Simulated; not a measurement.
# O6Ca2CuPt, a composed functional: a self-consistent calculation at fixed positions

Program: an electronic-structure code (development build), plane waves with its own PAW datasets. The cell is a crystal's, with a point defect. It was generated, and needn't be a real material.

## Input

Lengths are in Å, energies in eV and positions fractional. Keys for the starting density, mixing and convergence are left out.

```yaml
crystal:
  lattice:
    - [3.080943, -0.01535, -0.014133]
    - [1.56483, -4.968764, 0.037905]
    - [0.033241, 0.066658, -7.285557]
  atoms:
    - { symbol: O, position: [0.928138, 0.142341, 0.765471] }
    - { symbol: O, position: [0.106954, 0.804316, 0.246877] }
    - { symbol: Ca, position: [0.248646, 0.493184, 0.752466] }
    - { symbol: Ca, position: [0.71635, 0.496181, 0.266552] }
    - { symbol: O, position: [0.664145, 0.723474, 0.936239] }
    - { symbol: O, position: [0.399097, 0.228278, 0.453545] }
    - { symbol: O, position: [0.401696, 0.252529, 0.052324] }
    - { symbol: O, position: [0.649967, 0.720412, 0.557278] }
    - { symbol: Cu, position: [0.996042, 0.001616, 0.00016] }
    - { symbol: Pt, position: [0.001543, 0.997882, 0.501335] }
kpoints:
  mp_grid: { grid: [6, 4, 3], shift: [0.5, 0.5, 0.0] }
magnetization:
  spin_polarized: false
scf:
  occupations: { method: fermi_dirac, width: 0.0229 }
  lower_state_search: "off"
hamiltonian:
  pseudopotentials: { kind: paw }
  xc:
    exchange: { pbe: { weight: 1.0, kappa: 1.108, mu: 0.1486 } }
    correlation: pbe
total_charge: 2
basis:
  ecutwfc: 420
```

## Result

- Free energy: -25999.1566 eV per cell, -2599.9157 eV per atom (its zero depends on the PAW datasets)
- Energy extrapolated to zero smearing: -25999.1479 eV per cell
- Valence electrons: 91
- k-points at the start of the run: 36
- Spin: not polarised

Electrons near each atom are the smooth valence density's integral over a sphere (radii in Å: O 0.95, Ca 1.40, Cu 1.40, Pt 1.40). The spheres may overlap, only waves up to 11 Å⁻¹ are summed, and the values aren't ionic charges.

| Atom | Electrons |
|---|---|
| O 1 | 5.53 |
| O 2 | 5.52 |
| Ca 3 | 8.61 |
| Ca 4 | 8.70 |
| O 5 | 5.39 |
| O 6 | 5.64 |
| O 7 | 5.42 |
| O 8 | 5.53 |
| Cu 9 | 18.89 |
| Pt 10 | 17.19 |

Long-wave Fourier components of the smooth valence density, as its integral over the cell times exp(-iG·r), in electrons:

| h k l | d, Å | Re | Im |
|---|---|---|---|
| 0 0 1 | 7.284 | 1.50 | 0.89 |
| 0 1 0 | 4.960 | 19.7 | 0.32 |
| 0 1 -1 | 4.135 | 1.02 | -1.40 |
| 0 1 1 | 4.066 | 5.27 | 0.00 |
| 0 0 2 | 3.642 | 19.9 | 2.07 |
| 0 1 -2 | 2.962 | 30.4 | -0.56 |
| 1 1 0 | 2.950 | 21.3 | 1.55 |
| 1 0 0 | 2.934 | 18.7 | 1.49 |
| 0 1 2 | 2.910 | 30.8 | -1.92 |
| 1 1 1 | 2.738 | 2.31 | -0.48 |
| 1 0 1 | 2.735 | 6.79 | 2.18 |
| 1 1 -1 | 2.731 | 6.90 | 3.24 |
| 1 0 -1 | 2.708 | 2.98 | -1.88 |
| 0 2 0 | 2.480 | 12.7 | -4.24 |

This state isn't known to be the ground state.
